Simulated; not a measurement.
# NbO6Ba2Ru, r2SCAN: a self-consistent calculation at fixed positions

Program: an electronic-structure code (development build), plane waves with its own PAW datasets. The cell is disordered. It was generated, and needn't be a real material.

## Input

Lengths are in Å, energies in eV and positions fractional. Keys for the starting density, mixing and convergence are left out.

```yaml
crystal:
  lattice:
    - [5.404892, -0.162726, 0.547164]
    - [0.092253, 6.068706, 0.2981]
    - [0.564907, 0.273806, 4.999343]
  atoms:
    - { symbol: Nb, position: [0.877615, 0.725858, 0.180825] }
    - { symbol: O, position: [0.616523, 0.200898, 0.278757] }
    - { symbol: O, position: [0.706397, 0.806944, 0.797177] }
    - { symbol: O, position: [0.366205, 0.582546, 0.767111] }
    - { symbol: O, position: [0.936741, 0.169227, 0.240992] }
    - { symbol: Ba, position: [0.300032, 0.013995, 0.720065] }
    - { symbol: Ba, position: [0.803237, 0.388177, 0.739119] }
    - { symbol: Ru, position: [0.291899, 0.386513, 0.175092] }
    - { symbol: O, position: [0.1927, 0.700347, 0.431192] }
    - { symbol: O, position: [0.483557, 0.588026, 0.421041] }
kpoints:
  mp_grid: { grid: [4, 3, 4], shift: [0.5, 0.0, 0.0] }
magnetization:
  spin_polarized: false
scf:
  occupations: { method: cold, width: 0.2984 }
  lower_state_search: "off"
hamiltonian:
  pseudopotentials: { kind: paw }
  xc: r2scan
basis:
  ecutwfc: 500
```

## Result

- Free energy: -25783.3289 eV per cell, -2578.3329 eV per atom (its zero depends on the PAW datasets)
- Energy extrapolated to zero smearing: -25783.3533 eV per cell
- Valence electrons: 85
- k-points at the start of the run: 24
- Spin: not polarised

Electrons near each atom are the smooth valence density's integral over a sphere (radii in Å: Nb 1.40, O 0.95, Ba 1.40, Ru 1.40). The spheres may overlap, only waves up to 11 Å⁻¹ are summed, and the values aren't ionic charges.

| Atom | Electrons |
|---|---|
| Nb 1 | 10.89 |
| O 2 | 5.51 |
| O 3 | 5.52 |
| O 4 | 5.51 |
| O 5 | 5.46 |
| Ba 6 | 7.40 |
| Ba 7 | 7.44 |
| Ru 8 | 14.88 |
| O 9 | 5.52 |
| O 10 | 5.52 |

Long-wave Fourier components of the smooth valence density, as its integral over the cell times exp(-iG·r), in electrons:

| h k l | d, Å | Re | Im |
|---|---|---|---|
| 0 1 0 | 6.040 | -15.4 | 2.22 |
| 1 0 0 | 5.311 | -3.78 | -4.52 |
| 0 0 1 | 4.897 | 0.30 | -12.8 |
| 1 -1 0 | 4.055 | 9.39 | 5.13 |
| 1 0 1 | 4.054 | 1.46 | -3.62 |
| 0 1 1 | 4.025 | -8.82 | 2.27 |
| 1 1 0 | 3.925 | 2.14 | 10.8 |
| 0 1 -1 | 3.616 | 8.55 | -9.66 |
| 1 1 1 | 3.473 | 7.78 | 6.07 |
| 1 0 -1 | 3.271 | 6.21 | 8.79 |
| 1 -1 1 | 3.269 | 10.9 | -6.44 |
| 0 2 0 | 3.020 | -9.70 | -3.20 |
| 1 -1 -1 | 2.996 | 7.23 | 7.14 |
| 1 1 -1 | 2.771 | -26.3 | 4.85 |

This state isn't known to be the ground state.
